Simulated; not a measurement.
# PrSi2Os2, PBE: a self-consistent calculation at fixed positions

Program: an electronic-structure code (development build), plane waves with its own PAW datasets. The cell is a known structure type with other elements put in, then strained and with its atoms displaced. It was generated, and needn't be a real material.

## Input

Lengths are in Å, energies in eV and positions fractional. Keys for the starting density, mixing and convergence are left out.

```yaml
crystal:
  lattice:
    - [0.033383, 4.328943, -0.028561]
    - [4.318727, 0.033383, 0.04276]
    - [2.126177, 2.214479, -5.019294]
  atoms:
    - { symbol: Pr, position: [0.997439, 0.996983, 0.002335] }
    - { symbol: Si, position: [0.377527, 0.377012, 0.244318] }
    - { symbol: Si, position: [0.61674, 0.622409, 0.748826] }
    - { symbol: Os, position: [0.747275, 0.250597, 0.504706] }
    - { symbol: Os, position: [0.253566, 0.755543, 0.49714] }
kpoints:
  mp_grid: { grid: [5, 5, 4], shift: [0.5, 0.5, 0.5] }
magnetization:
  spin_polarized: false
scf:
  occupations: { method: fermi_dirac }
  lower_state_search: "off"
hamiltonian:
  pseudopotentials: { kind: paw }
  xc: pbe
basis:
  ecutwfc: 420
```

## Result

- Free energy: -30977.8354 eV per cell, -6195.5671 eV per atom (its zero depends on the PAW datasets)
- Energy extrapolated to zero smearing: -30977.6276 eV per cell
- Valence electrons: 53
- k-points at the start of the run: 50
- Spin: not polarised

Electrons near each atom are the smooth valence density's integral over a sphere (radii in Å: Pr 1.40, Si 1.40, Os 1.40). The spheres may overlap, only waves up to 11 Å⁻¹ are summed, and the values aren't ionic charges.

| Atom | Electrons |
|---|---|
| Pr 1 | 10.35 |
| Si 2 | 3.69 |
| Si 3 | 3.75 |
| Os 4 | 14.84 |
| Os 5 | 14.83 |

Long-wave Fourier components of the smooth valence density, as the integral over the cell of the density times exp(-iG·r), in electrons:

| h k l | d, Å | Re | Im |
|---|---|---|---|
| 0 0 1 | 5.025 | -16.6 | 0.02 |
| 0 1 0 | 3.996 | 5.33 | 0.14 |
| 1 0 1 | 3.995 | 4.98 | -0.10 |
| 1 0 0 | 3.956 | 4.43 | 0.08 |
| 0 1 1 | 3.939 | 5.17 | -0.03 |
| 1 1 1 | 3.081 | -10.6 | 0.75 |
| 1 -1 0 | 3.033 | -10.5 | -0.29 |
| 0 1 -1 | 2.673 | 4.99 | 0.15 |
| 1 0 2 | 2.667 | 6.07 | 0.00 |
| 1 0 -1 | 2.632 | 6.09 | 0.14 |
| 1 1 0 | 2.632 | 20.1 | -0.20 |
| 1 -1 1 | 2.624 | 20.0 | 0.09 |
| 0 1 2 | 2.622 | 4.88 | 0.01 |
| 1 1 2 | 2.621 | 19.9 | -0.51 |

This state isn't known to be the ground state. Spin polarisation was switched off, and a magnetic state may lie much lower.
